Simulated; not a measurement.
# CoZnSi2O8Ag4, PBE: a self-consistent calculation at fixed positions

Program: an electronic-structure code (development build), plane waves with its own PAW datasets. The cell is a crystal's, with a point defect. It was generated, and needn't be a real material.

## Input

Lengths are in Å, energies in eV and positions fractional. Keys for the starting density, mixing and convergence are left out.

```yaml
crystal:
  lattice:
    - [6.742317, -0.026435, -0.006024]
    - [-0.020838, 5.321094, 0.006314]
    - [0.035376, 0.006068, 5.266983]
  atoms:
    - { symbol: Co, position: [0.996205, 0.188323, 0.993806] }
    - { symbol: Zn, position: [0.494779, 0.812417, 0.48714] }
    - { symbol: Si, position: [0.241978, 0.684987, 0.007679] }
    - { symbol: Si, position: [0.75034, 0.297737, 0.51631] }
    - { symbol: O, position: [0.709559, 0.586852, 0.415137] }
    - { symbol: O, position: [0.208576, 0.422209, 0.942679] }
    - { symbol: Ag, position: [0.495107, 0.210681, 0.972278] }
    - { symbol: Ag, position: [0.983122, 0.8009, 0.494252] }
    - { symbol: O, position: [0.310315, 0.71366, 0.320395] }
    - { symbol: O, position: [0.798816, 0.289643, 0.806749] }
    - { symbol: Ag, position: [0.738974, 0.704638, 0.002008] }
    - { symbol: Ag, position: [0.24469, 0.283749, 0.525197] }
    - { symbol: O, position: [0.943716, 0.207407, 0.320288] }
    - { symbol: O, position: [0.441587, 0.777908, 0.866703] }
    - { symbol: O, position: [0.580849, 0.153903, 0.444613] }
    - { symbol: O, position: [0.055429, 0.842977, 0.925403] }
kpoints:
  mp_grid: { grid: [3, 4, 4], shift: [0.0, 0.0, 0.5] }
magnetization:
  spin_polarized: false
scf:
  occupations: { method: fermi_dirac }
  lower_state_search: "off"
hamiltonian:
  pseudopotentials: { kind: paw }
  xc: pbe
basis:
  ecutwfc: 420
```

## Result

- Free energy: -44613.1984 eV per cell, -2788.3249 eV per atom (its zero depends on the PAW datasets)
- Energy extrapolated to zero smearing: -44613.0175 eV per cell
- Valence electrons: 161
- k-points at the start of the run: 24
- Spin: not polarised

Electrons near each atom are the smooth valence density's integral over a sphere (radii in Å: Co 1.39, Zn 1.40, Si 1.40, O 0.95, Ag 1.40). The spheres may overlap, only waves up to 11 Å⁻¹ are summed, and the values aren't ionic charges.

| Atom | Electrons |
|---|---|
| Co 1 | 17.87 |
| Zn 2 | 12.90 |
| Si 3 | 8.20 |
| Si 4 | 8.25 |
| O 5 | 5.84 |
| O 6 | 5.98 |
| Ag 7 | 17.99 |
| Ag 8 | 18.03 |
| O 9 | 5.93 |
| O 10 | 5.94 |
| Ag 11 | 18.06 |
| Ag 12 | 17.94 |
| O 13 | 5.80 |
| O 14 | 5.85 |
| O 15 | 6.01 |
| O 16 | 5.86 |

Long-wave Fourier components of the smooth valence density, as its integral over the cell times exp(-iG·r), in electrons:

| h k l | d, Å | Re | Im |
|---|---|---|---|
| 1 0 0 | 6.742 | 4.28 | 2.19 |
| 0 1 0 | 5.321 | 5.45 | -4.54 |
| 0 0 1 | 5.267 | 5.70 | 3.53 |
| 1 -1 0 | 4.193 | 18.9 | 1.01 |
| 1 0 1 | 4.162 | 1.90 | 12.0 |
| 1 1 0 | 4.161 | -12.0 | -0.74 |
| 1 0 -1 | 4.139 | -2.93 | 15.3 |
| 0 1 1 | 3.748 | 5.27 | -13.1 |
| 0 1 -1 | 3.739 | -7.79 | -13.4 |
| 2 0 0 | 3.371 | 16.9 | 2.49 |
| 1 -1 1 | 3.283 | 4.79 | 2.80 |
| 1 -1 -1 | 3.277 | -1.26 | 3.07 |
| 1 1 1 | 3.274 | -0.84 | -10.1 |
| 1 1 -1 | 3.256 | 6.77 | -4.01 |

This state isn't known to be the ground state.
